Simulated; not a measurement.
# In2N2Ho6, PBE: a self-consistent calculation at fixed positions

Program: an electronic-structure code (development build), plane waves with its own PAW datasets. The cell is strained, with displaced atoms. It was generated, and needn't be a real material.

## Input

Lengths are in Å, energies in eV and positions fractional. Keys for the starting density, mixing and convergence are left out.

```yaml
crystal:
  lattice:
    - [9.525792, -0.008721, -0.002948]
    - [-0.00436, 4.733535, -0.022615]
    - [-0.001474, -0.022615, 4.740156]
  atoms:
    - { symbol: In, position: [0.980592, 0.058025, 0.033673] }
    - { symbol: In, position: [0.502395, 0.978073, 0.980889] }
    - { symbol: "N", position: [0.265828, 0.491023, 0.459667] }
    - { symbol: "N", position: [0.741498, 0.49478, 0.509949] }
    - { symbol: Ho, position: [0.263702, 0.580884, 0.028389], spin: 4.0 }
    - { symbol: Ho, position: [0.745058, 0.488146, 0.961692], spin: 4.0 }
    - { symbol: Ho, position: [0.995709, 0.479211, 0.459638], spin: 4.0 }
    - { symbol: Ho, position: [0.509561, 0.503437, 0.514179], spin: 4.0 }
    - { symbol: Ho, position: [0.21979, 0.017948, 0.524347], spin: 4.0 }
    - { symbol: Ho, position: [0.770308, 0.983336, 0.450275], spin: 4.0 }
kpoints:
  mp_grid: { grid: [2, 4, 4], shift: [0.5, 0.5, 0.0] }
magnetization:
  spin_polarized: true
scf:
  occupations: { method: methfessel_paxton, width: 0.0871 }
hamiltonian:
  pseudopotentials: { kind: paw }
  xc: pbe
basis:
  ecutwfc: 420
```

## Result

- Free energy: -79886.2844 eV per cell, -7988.6284 eV per atom (its zero depends on the PAW datasets)
- Energy extrapolated to zero smearing: -79886.2833 eV per cell
- Valence electrons: 162
- k-points at the start of the run: 16
- Spin: collinear
- Total spin moment of the cell: about 22.0 μB

Electrons near each atom are the smooth valence density's integral over a sphere (radii in Å: In 1.40, N 1.02, Ho 1.40). The spheres may overlap, only waves up to 11 Å⁻¹ are summed, and the values aren't ionic charges. The spin moments are the program's own, from other spheres that don't overlap.

| Atom | Electrons | Spin moment, μB |
|---|---|---|
| In 1 | 11.73 | 0.00 |
| In 2 | 11.61 | 0.01 |
| N 3 | 4.90 | 0.01 |
| N 4 | 4.96 | 0.01 |
| Ho 5 | 19.11 | 3.57 |
| Ho 6 | 19.09 | 3.59 |
| Ho 7 | 19.04 | 3.54 |
| Ho 8 | 19.03 | 3.64 |
| Ho 9 | 18.99 | 3.52 |
| Ho 10 | 19.03 | 3.60 |

Long-wave Fourier components of the smooth valence density, as the integral over the cell of the density times exp(-iG·r), in electrons:

| h k l | d, Å | Re | Im |
|---|---|---|---|
| 1 0 0 | 9.526 | 3.14 | 3.69 |
| 2 0 0 | 4.763 | -20.6 | 1.35 |
| 0 0 1 | 4.740 | -21.6 | -6.17 |
| 0 1 0 | 4.733 | -20.9 | 2.36 |
| 1 0 -1 | 4.245 | -5.60 | 8.79 |
| 1 0 1 | 4.243 | -6.55 | -8.71 |
| 1 -1 0 | 4.242 | 1.06 | 5.99 |
| 1 1 0 | 4.236 | 13.0 | -10.2 |
| 0 1 -1 | 3.365 | -3.75 | 7.20 |
| 2 0 -1 | 3.361 | -9.90 | 6.79 |
| 2 -1 0 | 3.361 | -4.51 | 8.07 |
| 2 0 1 | 3.359 | -2.62 | 4.76 |
| 2 1 0 | 3.354 | -7.20 | -9.48 |
| 0 1 1 | 3.333 | -1.99 | 5.06 |

A later search on this cell and these settings reached a state 1.4 meV per atom lower, so the state above isn't the ground state. An open f shell has many self-consistent states, and a run often ends in a higher one.
